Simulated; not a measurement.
# Pt4Pd2Sr2, PBE: a self-consistent calculation at fixed positions

Program: an electronic-structure code (development build), plane waves with its own PAW datasets. The cell is a known structure type with other elements put in, then strained and with its atoms displaced. It was generated, and needn't be a real material.

## Input

Lengths are in Å, energies in eV and positions fractional. Keys for the starting density, mixing and convergence are left out.

```yaml
crystal:
  lattice:
    - [4.118624, -0.042306, -0.020602]
    - [2.111103, -4.941742, 0.031756]
    - [0.037337, 0.06226, -7.546715]
  atoms:
    - { symbol: Pt, position: [0.178686, 0.697539, 0.450907] }
    - { symbol: Pt, position: [0.859687, 0.280713, 0.934567] }
    - { symbol: Pt, position: [0.88352, 0.285593, 0.560059] }
    - { symbol: Pt, position: [0.147443, 0.697948, 0.044171] }
    - { symbol: Pd, position: [0.293649, 0.430492, 0.760557] }
    - { symbol: Pd, position: [0.718557, 0.59614, 0.257887] }
    - { symbol: Sr, position: [0.42764, 0.125465, 0.244944] }
    - { symbol: Sr, position: [0.554575, 0.872674, 0.749258] }
kpoints:
  mp_grid: { grid: [5, 4, 3], shift: [0.0, 0.5, 0.5] }
magnetization:
  spin_polarized: false
scf:
  occupations: { method: fermi_dirac }
  lower_state_search: "off"
hamiltonian:
  pseudopotentials: { kind: paw }
  xc: pbe
basis:
  ecutwfc: 420
```

## Result

- Free energy: -71128.2211 eV per cell, -8891.0276 eV per atom (its zero depends on the PAW datasets)
- Energy extrapolated to zero smearing: -71128.1088 eV per cell
- Valence electrons: 128
- k-points at the start of the run: 30
- Spin: not polarised

Electrons near each atom are the smooth valence density's integral over a sphere (radii in Å: Pt 1.40, Pd 1.40, Sr 1.40). The spheres may overlap, only waves up to 11 Å⁻¹ are summed, and the values aren't ionic charges.

| Atom | Electrons |
|---|---|
| Pt 1 | 16.98 |
| Pt 2 | 16.99 |
| Pt 3 | 16.95 |
| Pt 4 | 16.99 |
| Pd 5 | 17.65 |
| Pd 6 | 17.53 |
| Sr 7 | 8.21 |
| Sr 8 | 8.22 |

Long-wave Fourier components of the smooth valence density, as its integral over the cell times exp(-iG·r), in electrons:

| h k l | d, Å | Re | Im |
|---|---|---|---|
| 0 0 1 | 7.546 | 0.45 | 3.14 |
| 0 1 0 | 4.919 | -31.8 | 1.34 |
| 0 1 -1 | 4.153 | -22.5 | 0.07 |
| 0 1 1 | 4.089 | 22.9 | -1.53 |
| 1 1 0 | 3.827 | 12.8 | -1.34 |
| 0 0 2 | 3.773 | 1.22 | 3.99 |
| 1 0 0 | 3.771 | 14.2 | -3.73 |
| 1 1 1 | 3.417 | -7.29 | 8.30 |
| 1 1 -1 | 3.409 | 7.09 | 0.28 |
| 1 0 1 | 3.394 | 8.36 | 2.28 |
| 1 0 -1 | 3.352 | -7.44 | -0.99 |
| 0 1 -2 | 3.018 | 4.61 | 3.06 |
| 0 1 2 | 2.970 | 4.32 | -2.21 |
| 1 1 2 | 2.691 | 30.9 | 2.90 |

This state isn't known to be the ground state.
